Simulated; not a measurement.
# Tb3Mn3SiGa2, a composed functional: a self-consistent calculation at fixed positions

Program: an electronic-structure code (development build), plane waves with its own PAW datasets. The cell is strained, with displaced atoms. It was generated, and needn't be a real material.

## Input

Lengths are in Å, energies in eV and positions fractional. Keys for the starting density, mixing and convergence are left out.

```yaml
crystal:
  lattice:
    - [6.734603, -0.01015, 0.06267]
    - [-3.376091, 6.067772, -0.111493]
    - [0.038319, -0.056594, 4.255885]
  atoms:
    - { symbol: Tb, position: [0.588938, 0.009604, 0.546785] }
    - { symbol: Tb, position: [0.423173, 0.432005, 0.514196] }
    - { symbol: Tb, position: [0.992114, 0.571026, 0.512001] }
    - { symbol: Mn, position: [0.233517, 0.993298, 0.017189] }
    - { symbol: Mn, position: [0.751753, 0.748502, 0.987348] }
    - { symbol: Mn, position: [0.997517, 0.225977, 0.992841] }
    - { symbol: Si, position: [0.997379, 0.991144, 0.52495] }
    - { symbol: Ga, position: [0.334898, 0.665378, 0.973302] }
    - { symbol: Ga, position: [0.671808, 0.316765, 0.010833] }
kpoints:
  mp_grid: { grid: [3, 3, 4], shift: [0.5, 0.0, 0.5] }
magnetization:
  spin_polarized: false
scf:
  occupations: { method: fermi_dirac }
  lower_state_search: "off"
hamiltonian:
  pseudopotentials: { kind: paw }
  xc: { exchange: { slater: 0.12, pbe: 0.88 }, correlation: lyp }
basis:
  ecutwfc: 420
```

## Result

- Free energy: -49527.2300 eV per cell, -5503.0256 eV per atom (its zero depends on the PAW datasets)
- Energy extrapolated to zero smearing: -49526.0060 eV per cell
- Valence electrons: 132
- k-points at the start of the run: 18
- Spin: not polarised

Electrons near each atom are the smooth valence density's integral over a sphere (radii in Å: Tb 1.40, Mn 1.40, Si 1.40, Ga 1.40). The spheres may overlap, only waves up to 11 Å⁻¹ are summed, and the values aren't ionic charges.

| Atom | Electrons |
|---|---|
| Tb 1 | 17.00 |
| Tb 2 | 16.97 |
| Tb 3 | 16.96 |
| Mn 4 | 14.33 |
| Mn 5 | 14.35 |
| Mn 6 | 14.38 |
| Si 7 | 3.37 |
| Ga 8 | 12.29 |
| Ga 9 | 12.30 |

Long-wave Fourier components of the smooth valence density, as its integral over the cell times exp(-iG·r), in electrons:

| h k l | d, Å | Re | Im |
|---|---|---|---|
| 0 1 0 | 6.061 | -5.65 | -0.42 |
| 1 -1 0 | 5.893 | -6.13 | 1.45 |
| 1 0 0 | 5.880 | -5.46 | 2.48 |
| 0 0 1 | 4.254 | 13.5 | 8.28 |
| 0 1 -1 | 3.526 | 15.5 | 0.04 |
| 1 -1 1 | 3.498 | 5.43 | -2.20 |
| 1 -2 0 | 3.469 | -6.20 | -1.60 |
| 1 1 0 | 3.461 | -1.06 | 1.10 |
| 1 0 1 | 3.452 | 8.79 | -3.76 |
| 1 0 -1 | 3.442 | 12.0 | 2.40 |
| 0 1 1 | 3.439 | 11.1 | 0.73 |
| 1 -1 -1 | 3.403 | 15.5 | 2.25 |
| 2 -1 0 | 3.367 | -4.12 | -5.66 |
| 0 2 0 | 3.030 | 7.17 | -5.24 |

This state isn't known to be the ground state.
